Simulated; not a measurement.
# Ta2I4O2, r2SCAN: a self-consistent calculation at fixed positions

Program: an electronic-structure code (development build), plane waves with its own PAW datasets. The cell is disordered. It was generated, and needn't be a real material.

## Input

Lengths are in Å, energies in eV and positions fractional. Keys for the starting density, mixing and convergence are left out.

```yaml
crystal:
  lattice:
    - [6.181706, -0.250544, 1.145824]
    - [-0.602491, 6.433095, 0.15594]
    - [-0.096447, -1.897959, 5.837387]
  atoms:
    - { symbol: Ta, position: [0.38148, 0.698103, 0.612878] }
    - { symbol: Ta, position: [0.208928, 0.116693, 0.191135] }
    - { symbol: I, position: [0.865263, 0.443524, 0.593103] }
    - { symbol: I, position: [0.515679, 0.528017, 0.037975] }
    - { symbol: I, position: [0.682093, 0.002276, 0.273668] }
    - { symbol: I, position: [0.968939, 0.016872, 0.706039] }
    - { symbol: O, position: [0.063255, 0.68559, 0.318017] }
    - { symbol: O, position: [0.56938, 0.137047, 0.755686] }
kpoints:
  mp_grid: { grid: [3, 3, 3], shift: [0.0, 0.0, 0.5] }
magnetization:
  spin_polarized: false
scf:
  occupations: { method: fermi_dirac }
  lower_state_search: "off"
hamiltonian:
  pseudopotentials: { kind: paw }
  xc: r2scan
basis:
  ecutwfc: 500
```

## Result

- Free energy: -51120.7051 eV per cell, -6390.0881 eV per atom (its zero depends on the PAW datasets)
- Energy extrapolated to zero smearing: -51120.5362 eV per cell
- Valence electrons: 106
- k-points at the start of the run: 14
- Spin: not polarised

Electrons near each atom are the smooth valence density's integral over a sphere (radii in Å: Ta 1.40, I 1.40, O 0.95). The spheres may overlap, only waves up to 11 Å⁻¹ are summed, and the values aren't ionic charges.

| Atom | Electrons |
|---|---|
| Ta 1 | 10.46 |
| Ta 2 | 10.48 |
| I 3 | 14.94 |
| I 4 | 14.93 |
| I 5 | 15.01 |
| I 6 | 14.92 |
| O 7 | 5.33 |
| O 8 | 5.36 |

Long-wave Fourier components of the smooth valence density, as the integral over the cell of the density times exp(-iG·r), in electrons:

| h k l | d, Å | Re | Im |
|---|---|---|---|
| 1 0 0 | 6.179 | -1.45 | 11.4 |
| 0 1 0 | 6.177 | 6.98 | -0.44 |
| 0 0 1 | 5.829 | -10.3 | 1.74 |
| 0 1 -1 | 4.953 | -3.49 | 2.62 |
| 1 0 1 | 4.574 | -23.0 | 2.92 |
| 1 -1 0 | 4.562 | 3.56 | 7.89 |
| 1 -1 1 | 4.273 | 26.5 | -5.65 |
| 1 1 0 | 4.197 | 17.2 | -3.91 |
| 1 0 -1 | 3.970 | -14.1 | -15.6 |
| 0 1 1 | 3.766 | 0.01 | -9.40 |
| 1 1 -1 | 3.554 | -5.08 | -14.4 |
| 1 1 1 | 3.275 | 15.2 | 18.0 |
| 1 -1 -1 | 3.159 | 20.0 | -0.30 |
| 0 2 -1 | 3.093 | 8.98 | -6.23 |

This state isn't known to be the ground state.
